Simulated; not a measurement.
# Zr10Si6, PBEsol: a self-consistent calculation at fixed positions

Program: an electronic-structure code (development build), plane waves with its own PAW datasets. The cell is a known structure type with other elements put in, at an estimated volume, with no exact symmetry. It was generated, and needn't be a real material.

## Input

Lengths are in Å, energies in eV and positions fractional. Keys for the starting density, mixing and convergence are left out.

```yaml
crystal:
  lattice:
    - [7.99417609, 0.02991132, 0.00964427]
    - [-3.97118359, 7.02050399, -0.06941233]
    - [0.00679704, -0.05256513, 5.58101514]
  atoms:
    - { symbol: Zr, position: [0.254442, 0.00081, 0.264836] }
    - { symbol: Zr, position: [0.251743, 0.248157, 0.746501] }
    - { symbol: Zr, position: [0.021754, 0.269473, 0.208294] }
    - { symbol: Zr, position: [0.74133, 0.004108, 0.710822] }
    - { symbol: Zr, position: [0.732804, 0.726029, 0.245022] }
    - { symbol: Zr, position: [0.009926, 0.762756, 0.775045] }
    - { symbol: Zr, position: [0.328883, 0.65785, 0.990384] }
    - { symbol: Zr, position: [0.662543, 0.332392, 0.508668] }
    - { symbol: Zr, position: [0.667454, 0.332574, 0.028833] }
    - { symbol: Zr, position: [0.320732, 0.691449, 0.505678] }
    - { symbol: Si, position: [0.615215, 0.972277, 0.274861] }
    - { symbol: Si, position: [0.608026, 0.61756, 0.763885] }
    - { symbol: Si, position: [0.995597, 0.594319, 0.23982] }
    - { symbol: Si, position: [0.369217, 0.998457, 0.811024] }
    - { symbol: Si, position: [0.386979, 0.403123, 0.257539] }
    - { symbol: Si, position: [0.013321, 0.386281, 0.756661] }
kpoints:
  mp_grid: { grid: [3, 3, 3], shift: [0.0, 0.0, 0.0] }
magnetization:
  spin_polarized: false
scf:
  occupations: { method: fermi_dirac }
  lower_state_search: "off"
hamiltonian:
  pseudopotentials: { kind: paw }
  xc: pbesol
basis:
  ecutwfc: 420
```

## Result

- Free energy: -45027.1066 eV per cell, -2814.1942 eV per atom (its zero depends on the PAW datasets)
- Energy extrapolated to zero smearing: -45026.9297 eV per cell
- Valence electrons: 144
- k-points at the start of the run: 14
- Spin: not polarised

Electrons near each atom are the smooth valence density's integral over a sphere (radii in Å: Zr 1.40, Si 1.40). The spheres may overlap, only waves up to 11 Å⁻¹ are summed, and the values aren't ionic charges.

| Atom | Electrons |
|---|---|
| Zr 1 | 9.98 |
| Zr 2 | 10.03 |
| Zr 3 | 10.06 |
| Zr 4 | 10.00 |
| Zr 5 | 10.07 |
| Zr 6 | 10.01 |
| Zr 7 | 10.33 |
| Zr 8 | 10.18 |
| Zr 9 | 10.24 |
| Zr 10 | 10.28 |
| Si 11 | 3.53 |
| Si 12 | 3.45 |
| Si 13 | 3.54 |
| Si 14 | 3.61 |
| Si 15 | 3.54 |
| Si 16 | 3.52 |

Long-wave Fourier components of the smooth valence density, as its integral over the cell times exp(-iG·r), in electrons:

| h k l | d, Å | Re | Im |
|---|---|---|---|
| 0 1 0 | 7.034 | -4.59 | 0.57 |
| 1 0 0 | 6.973 | -4.56 | -3.27 |
| 1 -1 0 | 6.928 | -5.05 | -0.92 |
| 0 0 1 | 5.580 | 1.76 | -0.50 |
| 0 1 -1 | 4.412 | -3.57 | -4.15 |
| 1 0 -1 | 4.372 | 1.60 | -2.86 |
| 1 -1 1 | 4.370 | 0.14 | 0.05 |
| 1 0 1 | 4.342 | 5.05 | -0.47 |
| 0 1 1 | 4.333 | -5.05 | 2.32 |
| 1 -1 -1 | 4.322 | 2.82 | 0.30 |
| 1 1 0 | 4.058 | 9.13 | -2.21 |
| 1 -2 0 | 4.032 | 8.45 | 0.57 |
| 2 -1 0 | 3.997 | 9.45 | 2.04 |
| 0 2 0 | 3.517 | -24.0 | 1.72 |

This state isn't known to be the ground state.
